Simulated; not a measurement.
# Zn16Ag8Au8, a composed functional: a self-consistent calculation at fixed positions

Program: an electronic-structure code (development build), plane waves with its own PAW datasets. The cell is strained, with displaced atoms. It was generated, and needn't be a real material.

## Input

Lengths are in Å, energies in eV and positions fractional. Keys for the starting density, mixing and convergence are left out.

```yaml
crystal:
  lattice:
    - [0.10859, 6.192574, 6.305303]
    - [9.241324, -0.010809, 3.326345]
    - [6.045528, 0.109913, -6.306625]
  atoms:
    - { symbol: Zn, position: [0.255602, 0.118668, 0.074978] }
    - { symbol: Zn, position: [0.739068, 0.116678, 0.063225] }
    - { symbol: Zn, position: [0.265891, 0.094189, 0.575502] }
    - { symbol: Zn, position: [0.24912, 0.632286, 0.327009] }
    - { symbol: Zn, position: [0.777526, 0.12731, 0.571012] }
    - { symbol: Zn, position: [0.761874, 0.609868, 0.320076] }
    - { symbol: Zn, position: [0.219709, 0.644467, 0.796937] }
    - { symbol: Zn, position: [0.784374, 0.624535, 0.828873] }
    - { symbol: Zn, position: [0.756834, 0.373156, 0.175727] }
    - { symbol: Zn, position: [0.254642, 0.370955, 0.190711] }
    - { symbol: Zn, position: [0.767394, 0.376676, 0.670398] }
    - { symbol: Zn, position: [0.757466, 0.855201, 0.442552] }
    - { symbol: Zn, position: [0.24666, 0.361209, 0.689911] }
    - { symbol: Zn, position: [0.249658, 0.872526, 0.44884] }
    - { symbol: Zn, position: [0.72861, 0.893929, 0.918141] }
    - { symbol: Zn, position: [0.224265, 0.895941, 0.91739] }
    - { symbol: Ag, position: [0.017126, 0.99778, 0.007148] }
    - { symbol: Ag, position: [0.487954, 0.024226, 0.965834] }
    - { symbol: Ag, position: [0.002951, 0.983634, 0.524412] }
    - { symbol: Ag, position: [0.993171, 0.488897, 0.239613] }
    - { symbol: Ag, position: [0.500482, 0.019953, 0.495472] }
    - { symbol: Ag, position: [0.500043, 0.509351, 0.26462] }
    - { symbol: Ag, position: [0.968107, 0.548587, 0.729721] }
    - { symbol: Ag, position: [0.50674, 0.502574, 0.754535] }
    - { symbol: Au, position: [0.493535, 0.274907, 0.098131] }
    - { symbol: Au, position: [0.01933, 0.228482, 0.1471] }
    - { symbol: Au, position: [0.502869, 0.263414, 0.615865] }
    - { symbol: Au, position: [0.488972, 0.744729, 0.360685] }
    - { symbol: Au, position: [0.984178, 0.267805, 0.624222] }
    - { symbol: Au, position: [0.018629, 0.733448, 0.424457] }
    - { symbol: Au, position: [0.541966, 0.757738, 0.904176] }
    - { symbol: Au, position: [0.005306, 0.756961, 0.875569] }
kpoints:
  mp_grid: { grid: [3, 3, 3], shift: [0.0, 0.0, 0.0] }
magnetization:
  spin_polarized: false
scf:
  occupations: { method: fermi_dirac }
  lower_state_search: "off"
hamiltonian:
  pseudopotentials: { kind: paw }
  xc: { exchange: { rpbe: 0.23, rpw86: 0.77 }, correlation: pbesol }
basis:
  ecutwfc: 420
```

## Result

- Free energy: -220502.9950 eV per cell, -6890.7186 eV per atom (its zero depends on the PAW datasets)
- Energy extrapolated to zero smearing: -220502.8555 eV per cell
- Valence electrons: 496
- k-points at the start of the run: 14
- Spin: not polarised

Electrons near each atom are the smooth valence density's integral over a sphere (radii in Å: Zn 1.40, Ag 1.40, Au 1.40). The spheres may overlap, only waves up to 11 Å⁻¹ are summed, and the values aren't ionic charges.

| Atom | Electrons |
|---|---|
| Zn 1 | 11.36 |
| Zn 2 | 11.39 |
| Zn 3 | 11.47 |
| Zn 4 | 11.40 |
| Zn 5 | 11.46 |
| Zn 6 | 11.51 |
| Zn 7 | 11.66 |
| Zn 8 | 11.53 |
| Zn 9 | 11.41 |
| Zn 10 | 11.38 |
| Zn 11 | 11.65 |
| Zn 12 | 11.63 |
| Zn 13 | 11.43 |
| Zn 14 | 11.34 |
| Zn 15 | 11.53 |
| Zn 16 | 11.48 |
| Ag 17 | 18.24 |
| Ag 18 | 18.29 |
| Ag 19 | 18.30 |
| Ag 20 | 18.24 |
| Ag 21 | 18.23 |
| Ag 22 | 18.23 |
| Ag 23 | 18.45 |
| Ag 24 | 18.13 |
| Au 25 | 17.93 |
| Au 26 | 17.98 |
| Au 27 | 17.93 |
| Au 28 | 17.97 |
| Au 29 | 18.14 |
| Au 30 | 18.07 |
| Au 31 | 18.05 |
| Au 32 | 18.02 |

Long-wave Fourier components of the smooth valence density, as its integral over the cell times exp(-iG·r), in electrons:

| h k l | d, Å | Re | Im |
|---|---|---|---|
| 1 0 -1 | 7.542 | -0.05 | -6.45 |
| 0 1 1 | 7.415 | 0.69 | 4.49 |
| 0 1 0 | 7.349 | 0.12 | 3.78 |
| 1 1 0 | 7.253 | -0.77 | -0.03 |
| 1 0 0 | 6.279 | 7.18 | 1.17 |
| 0 0 1 | 5.860 | -5.93 | 9.76 |
| 1 -1 -1 | 5.633 | -7.72 | 6.15 |
| 1 1 -1 | 4.959 | 7.43 | 2.72 |
| 0 2 1 | 4.752 | 3.32 | 0.15 |
| 1 2 0 | 4.486 | -2.36 | -2.46 |
| 1 -1 -2 | 4.363 | -0.20 | -13.5 |
| 2 1 -1 | 4.264 | 4.95 | -18.0 |
| 1 1 1 | 4.241 | -21.4 | -7.52 |
| 2 0 -1 | 4.197 | 0.43 | -21.5 |

This state isn't known to be the ground state.
